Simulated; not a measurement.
# CrCa15S16, r2SCAN +U: a self-consistent calculation at fixed positions

Program: an electronic-structure code (development build), plane waves with its own PAW datasets. The cell is a crystal's, with a point defect. It was generated, and needn't be a real material.

## Input

Lengths are in Å, energies in eV and positions fractional. Keys for the starting density, mixing and convergence are left out.

```yaml
crystal:
  lattice:
    - [-5.77115102, 5.77115102, 5.77115102]
    - [5.77115102, -5.77115102, 5.77115102]
    - [5.77115102, 5.77115102, -5.77115102]
  atoms:
    - { symbol: Cr, position: [0.0, 0.0, 0.0], spin: 3.0 }
    - { symbol: Ca, position: [0.0, 0.25, 0.75] }
    - { symbol: Ca, position: [0.0, 0.5, 0.5] }
    - { symbol: Ca, position: [0.0, 0.75, 0.25] }
    - { symbol: Ca, position: [0.25, 0.0, 0.75] }
    - { symbol: Ca, position: [0.25, 0.25, 0.5] }
    - { symbol: Ca, position: [0.25, 0.5, 0.25] }
    - { symbol: Ca, position: [0.25, 0.75, 0.0] }
    - { symbol: Ca, position: [0.5, 0.0, 0.5] }
    - { symbol: Ca, position: [0.5, 0.25, 0.25] }
    - { symbol: Ca, position: [0.5, 0.5, 0.0] }
    - { symbol: Ca, position: [0.5, 0.75, 0.75] }
    - { symbol: Ca, position: [0.75, 0.0, 0.25] }
    - { symbol: Ca, position: [0.75, 0.25, 0.0] }
    - { symbol: Ca, position: [0.75, 0.5, 0.75] }
    - { symbol: Ca, position: [0.75, 0.75, 0.5] }
    - { symbol: S, position: [0.5, 0.5, 0.5] }
    - { symbol: S, position: [0.5, 0.75, 0.25] }
    - { symbol: S, position: [0.5, 0.0, 0.0] }
    - { symbol: S, position: [0.5, 0.25, 0.75] }
    - { symbol: S, position: [0.75, 0.5, 0.25] }
    - { symbol: S, position: [0.743364649, 0.743364649, 0.0] }
    - { symbol: S, position: [0.743364649, 0.0, 0.743364649] }
    - { symbol: S, position: [0.75, 0.25, 0.5] }
    - { symbol: S, position: [0.0, 0.5, 0.0] }
    - { symbol: S, position: [0.0, 0.743364649, 0.743364649] }
    - { symbol: S, position: [0.0, 0.0, 0.5] }
    - { symbol: S, position: [0.0, 0.256635351, 0.256635351] }
    - { symbol: S, position: [0.25, 0.5, 0.75] }
    - { symbol: S, position: [0.25, 0.75, 0.5] }
    - { symbol: S, position: [0.256635351, 0.0, 0.256635351] }
    - { symbol: S, position: [0.256635351, 0.256635351, 0.0] }
kpoints:
  mp_grid: { grid: [3, 3, 3], shift: [0.0, 0.0, 0.0] }
magnetization:
  spin_polarized: true
scf:
  occupations: { method: fermi_dirac }
hamiltonian:
  pseudopotentials: { kind: paw }
  xc: r2scan
  hubbard:
    projectors: all-electron-ortho-atomic
    sites: [{ species: Cr, l: d, u_eff: 4.44 }]
basis:
  ecutwfc: 500
total_charge: 1
```

## Result

- Free energy: -45278.9552 eV per cell, -1414.9674 eV per atom (its zero depends on the PAW datasets)
- Energy extrapolated to zero smearing: -45278.8451 eV per cell
- Valence electrons: 259
- k-points at the start of the run: 14 (the crystal's symmetry wasn't imposed)
- Spin: collinear

Electrons near each atom are the smooth valence density's integral over a sphere (radii in Å: Cr 1.40, Ca 1.40, S 1.32). The spheres may overlap, only waves up to 11 Å⁻¹ are summed, and the values aren't ionic charges. The spin moments are the program's own, from other spheres that don't overlap.

| Atom | Electrons | Spin moment, μB |
|---|---|---|
| Cr 1 | 12.42 | 3.90 |
| Ca 2 | 8.38 | 0.00 |
| Ca 3 | 8.40 | 0.00 |
| Ca 4 | 8.38 | 0.00 |
| Ca 5 | 8.38 | 0.00 |
| Ca 6 | 8.38 | 0.00 |
| Ca 7 | 8.38 | 0.00 |
| Ca 8 | 8.38 | 0.00 |
| Ca 9 | 8.40 | 0.00 |
| Ca 10 | 8.38 | 0.00 |
| Ca 11 | 8.40 | -0.01 |
| Ca 12 | 8.38 | 0.00 |
| Ca 13 | 8.38 | 0.00 |
| Ca 14 | 8.38 | 0.00 |
| Ca 15 | 8.38 | 0.00 |
| Ca 16 | 8.38 | 0.00 |
| S 17 | 5.38 | 0.00 |
| S 18 | 5.38 | -0.01 |
| S 19 | 5.38 | 0.00 |
| S 20 | 5.38 | -0.01 |
| S 21 | 5.38 | -0.01 |
| S 22 | 5.35 | -0.07 |
| S 23 | 5.34 | -0.07 |
| S 24 | 5.37 | -0.01 |
| S 25 | 5.38 | 0.00 |
| S 26 | 5.34 | -0.07 |
| S 27 | 5.38 | 0.00 |
| S 28 | 5.34 | -0.07 |
| S 29 | 5.38 | -0.01 |
| S 30 | 5.37 | -0.01 |
| S 31 | 5.34 | -0.07 |
| S 32 | 5.35 | -0.07 |

Eigenvalues of the Hubbard occupation matrices (spin up; spin down):

- Cr 1 3d: 0.30 0.96 0.99 0.99 0.99; 0.01 0.01 0.01 0.05 0.07

Long-wave Fourier components of the smooth valence density, as its integral over the cell times exp(-iG·r), in electrons:

| h k l | d, Å | Re | Im |
|---|---|---|---|
| 0 0 1 | 8.162 | 3.06 | 0.00 |
| 0 1 0 | 8.162 | 3.07 | 0.00 |
| 0 1 -1 | 8.162 | 3.07 | 0.00 |
| 1 0 0 | 8.162 | 3.07 | 0.00 |
| 1 0 -1 | 8.162 | 3.07 | 0.00 |
| 1 -1 0 | 8.162 | 3.06 | 0.00 |
| 1 1 -1 | 5.771 | 4.01 | 0.00 |
| 1 -1 1 | 5.771 | 3.97 | 0.00 |
| 1 -1 -1 | 5.771 | 3.97 | 0.00 |
| 0 1 1 | 4.712 | 3.28 | 0.00 |
| 0 1 -2 | 4.712 | 3.28 | 0.00 |
| 1 0 1 | 4.712 | 3.28 | 0.00 |
| 1 0 -2 | 4.712 | 3.28 | 0.00 |
| 1 -2 0 | 4.712 | 3.28 | 0.00 |

This state isn't known to be the ground state.
